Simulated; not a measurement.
# LiFO2, PBE: a self-consistent calculation at fixed positions

Program: an electronic-structure code (development build), plane waves with its own PAW datasets. The cell is a known structure type with other elements put in, at an estimated volume. It was generated, and needn't be a real material.

## Input

Lengths are in Å, energies in eV and positions fractional. Keys for the starting density, mixing and convergence are left out.

```yaml
crystal:
  lattice:
    - [1.408041, 2.438796, 0.0]
    - [-1.408041, 2.438796, 0.0]
    - [0.0, -1.625864, 4.685669]
  atoms:
    - { symbol: Li, position: [0.0, 0.0, 0.0] }
    - { symbol: F, position: [0.5, 0.5, 0.5] }
    - { symbol: O, position: [0.2397, 0.2397, 0.7191] }
    - { symbol: O, position: [0.7603, 0.7603, 0.2809] }
kpoints:
  mp_grid: { grid: [7, 7, 4], shift: [0.0, 0.0, 0.5] }
magnetization:
  spin_polarized: false
scf:
  occupations: { method: fermi_dirac, width: 0.0763 }
  lower_state_search: "off"
hamiltonian:
  pseudopotentials: { kind: paw }
  xc: pbe
basis:
  ecutwfc: 420
```

## Result

- Free energy: -2137.1708 eV per cell, -534.2927 eV per atom (its zero depends on the PAW datasets)
- Energy extrapolated to zero smearing: -2137.1120 eV per cell
- Valence electrons: 22
- k-points at the start of the run: 56
- Spin: not polarised

Electrons near each atom are the smooth valence density's integral over a sphere (radii in Å: Li 1.40, F 0.96, O 0.95). The spheres may overlap, only waves up to 11 Å⁻¹ are summed, and the values aren't ionic charges.

| Atom | Electrons |
|---|---|
| Li 1 | 3.39 |
| F 2 | 6.44 |
| O 3 | 5.34 |
| O 4 | 5.34 |

Long-wave Fourier components of the smooth valence density, as its integral over the cell times exp(-iG·r), in electrons:

| h k l | d, Å | Re | Im |
|---|---|---|---|
| 0 0 1 | 4.686 | -5.87 | 0.00 |
| 0 1 0 | 2.403 | -2.43 | 0.00 |
| 1 0 0 | 2.403 | -2.43 | 0.00 |
| 1 1 -1 | 2.403 | -2.43 | 0.00 |
| 0 0 2 | 2.343 | -0.43 | 0.00 |
| 0 1 -1 | 2.304 | -0.87 | 0.00 |
| 1 0 -1 | 2.304 | -0.87 | 0.00 |
| 1 1 0 | 2.304 | -0.87 | 0.00 |
| 0 1 1 | 2.004 | 11.0 | 0.00 |
| 1 0 1 | 2.004 | 11.0 | 0.00 |
| 1 1 -2 | 2.004 | 11.0 | 0.00 |
| 1 1 1 | 1.842 | -0.48 | 0.00 |
| 0 1 -2 | 1.842 | -0.48 | 0.00 |
| 1 0 -2 | 1.842 | -0.48 | 0.00 |

This state isn't known to be the ground state.
